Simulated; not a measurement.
# ZrAuSb, PBE: a self-consistent calculation at fixed positions

Program: an electronic-structure code (development build), plane waves with its own PAW datasets. The cell is a known structure type with other elements put in, then strained and with its atoms displaced. It was generated, and needn't be a real material.

## Input

Lengths are in Å, energies in eV and positions fractional. Keys for the starting density, mixing and convergence are left out.

```yaml
crystal:
  lattice:
    - [0.036443, 3.176375, 3.169039]
    - [3.255198, -0.000554, 3.206036]
    - [3.270334, 3.228507, -0.01569]
  atoms:
    - { symbol: Zr, position: [0.492277, 0.513209, 0.487634] }
    - { symbol: Au, position: [0.243959, 0.257986, 0.246944] }
    - { symbol: Sb, position: [0.00644, 0.024261, 0.959405] }
kpoints:
  mp_grid: { grid: [5, 5, 5], shift: [0.5, 0.5, 0.5] }
magnetization:
  spin_polarized: false
scf:
  occupations: { method: fermi_dirac }
  lower_state_search: "off"
hamiltonian:
  pseudopotentials: { kind: paw }
  xc: pbe
basis:
  ecutwfc: 420
```

## Result

- Free energy: -23817.9068 eV per cell, -7939.3023 eV per atom (its zero depends on the PAW datasets)
- Energy extrapolated to zero smearing: -23817.8563 eV per cell
- Valence electrons: 46
- k-points at the start of the run: 63
- Spin: not polarised

Electrons near each atom are the smooth valence density's integral over a sphere (radii in Å: Zr 1.40, Au 1.40, Sb 1.40). The spheres may overlap, only waves up to 11 Å⁻¹ are summed, and the values aren't ionic charges.

| Atom | Electrons |
|---|---|
| Zr 1 | 10.05 |
| Au 2 | 18.19 |
| Sb 3 | 13.25 |

Long-wave Fourier components of the smooth valence density, as its integral over the cell times exp(-iG·r), in electrons:

| h k l | d, Å | Re | Im |
|---|---|---|---|
| 0 0 1 | 3.743 | 3.01 | -11.7 |
| 0 1 0 | 3.720 | 2.28 | -14.6 |
| 1 1 1 | 3.718 | 2.95 | 14.0 |
| 1 0 0 | 3.663 | 3.59 | -14.3 |
| 0 1 1 | 3.244 | 3.31 | 1.32 |
| 1 0 1 | 3.202 | 3.05 | 2.07 |
| 1 1 0 | 3.195 | 3.10 | -1.85 |
| 1 1 2 | 2.297 | 19.2 | 2.85 |
| 1 2 1 | 2.284 | 19.4 | -1.14 |
| 0 1 -1 | 2.281 | 18.8 | -3.92 |
| 1 0 -1 | 2.269 | 19.0 | -1.92 |
| 1 -1 0 | 2.261 | 19.1 | 2.02 |
| 2 1 1 | 2.243 | 18.9 | 0.88 |
| 1 2 2 | 1.961 | 2.40 | -5.88 |

This state isn't known to be the ground state.
